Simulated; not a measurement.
# PrN, a composed functional: a self-consistent calculation at fixed positions

Program: an electronic-structure code (development build), plane waves with its own PAW datasets. The cell matches entry 1538272 of the Crystallography Open Database, at 1.025 times its volume per atom.

## Input

Lengths are in Å, energies in eV and positions fractional. Keys for the starting density, mixing and convergence are left out.

```yaml
crystal:
  lattice:
    - [0.0, 2.578457, 2.578457]
    - [2.578457, 0.0, 2.578457]
    - [2.578457, 2.578457, 0.0]
  atoms:
    - { symbol: Pr, position: [0.0, 0.0, 0.0], spin: 2.0 }
    - { symbol: "N", position: [0.5, 0.5, 0.5] }
kpoints:
  mp_grid: { grid: [4, 4, 4], shift: [0, 0, 0] }
magnetization:
  spin_polarized: true
scf:
  occupations: { method: fermi_dirac }
hamiltonian:
  pseudopotentials: { kind: paw }
  xc:
    exchange: hjs_pbesol
    correlation: pbesol
    exx: { coeff: 0.233, omega: 0.224 }
basis:
  ecutwfc: 420
```

## Result

The hybrid ran on the mesh above. Its free energy and density were then corrected to a 6×6×6 mesh, by adding the change that a PBEsol run showed between the two meshes.

- Free energy: -7250.2101 eV per cell, -3625.1050 eV per atom (its zero depends on the PAW datasets)
- Valence electrons: 18
- Spin: collinear
- Total spin moment of the cell: about 2.0 μB

Electrons near each atom are the smooth valence density's integral over a sphere (radii in Å: Pr 1.40, N 1.02). The spheres may overlap, only waves up to 11 Å⁻¹ are summed, and the values aren't ionic charges. The spin moments are the program's own, from other spheres that don't overlap.

| Atom | Electrons | Spin moment, μB |
|---|---|---|
| Pr 1 | 10.43 | 1.93 |
| N 2 | 4.77 | -0.11 |

Long-wave Fourier components of the smooth valence density, as its integral over the cell times exp(-iG·r), in electrons:

| h k l | d, Å | Re | Im |
|---|---|---|---|
| 0 0 1 | 2.977 | 2.04 | 0.00 |
| 0 1 0 | 2.977 | 2.04 | 0.00 |
| 1 0 0 | 2.977 | 2.04 | 0.00 |
| 1 1 1 | 2.977 | 2.07 | 0.00 |
| 0 1 1 | 2.579 | 7.45 | 0.00 |
| 1 0 1 | 2.579 | 7.45 | 0.00 |
| 1 1 0 | 2.579 | 7.45 | 0.00 |
| 0 1 -1 | 1.823 | 3.34 | 0.00 |
| 1 0 -1 | 1.823 | 3.34 | 0.00 |
| 1 1 2 | 1.823 | 3.37 | 0.00 |
| 1 2 1 | 1.823 | 3.37 | 0.00 |
| 1 -1 0 | 1.823 | 3.34 | 0.00 |
| 2 1 1 | 1.823 | 3.37 | 0.00 |
| 0 1 2 | 1.555 | -0.33 | 0.00 |

This state isn't known to be the ground state. An open f shell has many self-consistent states, and a run often ends in a higher one.
